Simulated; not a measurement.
# SbNaF6, PBE: a self-consistent calculation at fixed positions

Program: an electronic-structure code (development build), plane waves with its own PAW datasets. The cell is strained, with displaced atoms. It was generated, and needn't be a real material.

## Input

Lengths are in Å, energies in eV and positions fractional. Keys for the starting density, mixing and convergence are left out.

```yaml
crystal:
  lattice:
    - [0.073617, 4.257005, 4.252936]
    - [4.285493, 0.036549, 4.290004]
    - [4.264718, 4.273298, 0.057324]
  atoms:
    - { symbol: Sb, position: [0.009301, 0.997912, 0.990974] }
    - { symbol: Na, position: [0.507086, 0.497648, 0.498172] }
    - { symbol: F, position: [0.803702, 0.213963, 0.219496] }
    - { symbol: F, position: [0.219215, 0.787106, 0.233568] }
    - { symbol: F, position: [0.215436, 0.783808, 0.773333] }
    - { symbol: F, position: [0.768023, 0.216761, 0.797783] }
    - { symbol: F, position: [0.20909, 0.230762, 0.791443] }
    - { symbol: F, position: [0.753625, 0.784046, 0.240097] }
kpoints:
  mp_grid: { grid: [4, 4, 4], shift: [0.5, 0.0, 0.5] }
magnetization:
  spin_polarized: false
scf:
  occupations: { method: fermi_dirac }
  lower_state_search: "off"
hamiltonian:
  pseudopotentials: { kind: paw }
  xc: pbe
basis:
  ecutwfc: 420
```

## Result

- Free energy: -12824.0497 eV per cell, -1603.0062 eV per atom (its zero depends on the PAW datasets)
- Energy extrapolated to zero smearing: -12824.0497 eV per cell
- Valence electrons: 66
- k-points at the start of the run: 32
- Spin: not polarised

Electrons near each atom are the smooth valence density's integral over a sphere (radii in Å: Sb 1.40, Na 1.40, F 0.96). The spheres may overlap, only waves up to 11 Å⁻¹ are summed, and the values aren't ionic charges.

| Atom | Electrons |
|---|---|
| Sb 1 | 14.47 |
| Na 2 | 8.25 |
| F 3 | 6.75 |
| F 4 | 6.73 |
| F 5 | 6.77 |
| F 6 | 6.77 |
| F 7 | 6.77 |
| F 8 | 6.70 |

Long-wave Fourier components of the smooth valence density, as its integral over the cell times exp(-iG·r), in electrons:

| h k l | d, Å | Re | Im |
|---|---|---|---|
| 1 1 1 | 4.963 | 8.82 | 0.01 |
| 0 1 0 | 4.907 | 11.6 | -0.08 |
| 0 0 1 | 4.875 | 10.5 | 0.03 |
| 1 0 0 | 4.850 | 11.0 | -0.17 |
| 1 0 1 | 4.247 | 31.3 | 0.18 |
| 1 1 0 | 4.242 | 31.0 | -1.86 |
| 0 1 1 | 4.237 | 31.3 | -2.64 |
| 1 2 1 | 3.032 | 5.40 | 0.31 |
| 1 1 2 | 3.018 | 5.40 | 0.99 |
| 2 1 1 | 3.008 | 5.02 | -2.42 |
| 0 1 -1 | 2.994 | 5.89 | -1.94 |
| 1 -1 0 | 2.981 | 6.26 | 0.88 |
| 1 0 -1 | 2.965 | 5.94 | -1.29 |
| 1 2 2 | 2.582 | -0.75 | 0.10 |

This state isn't known to be the ground state.
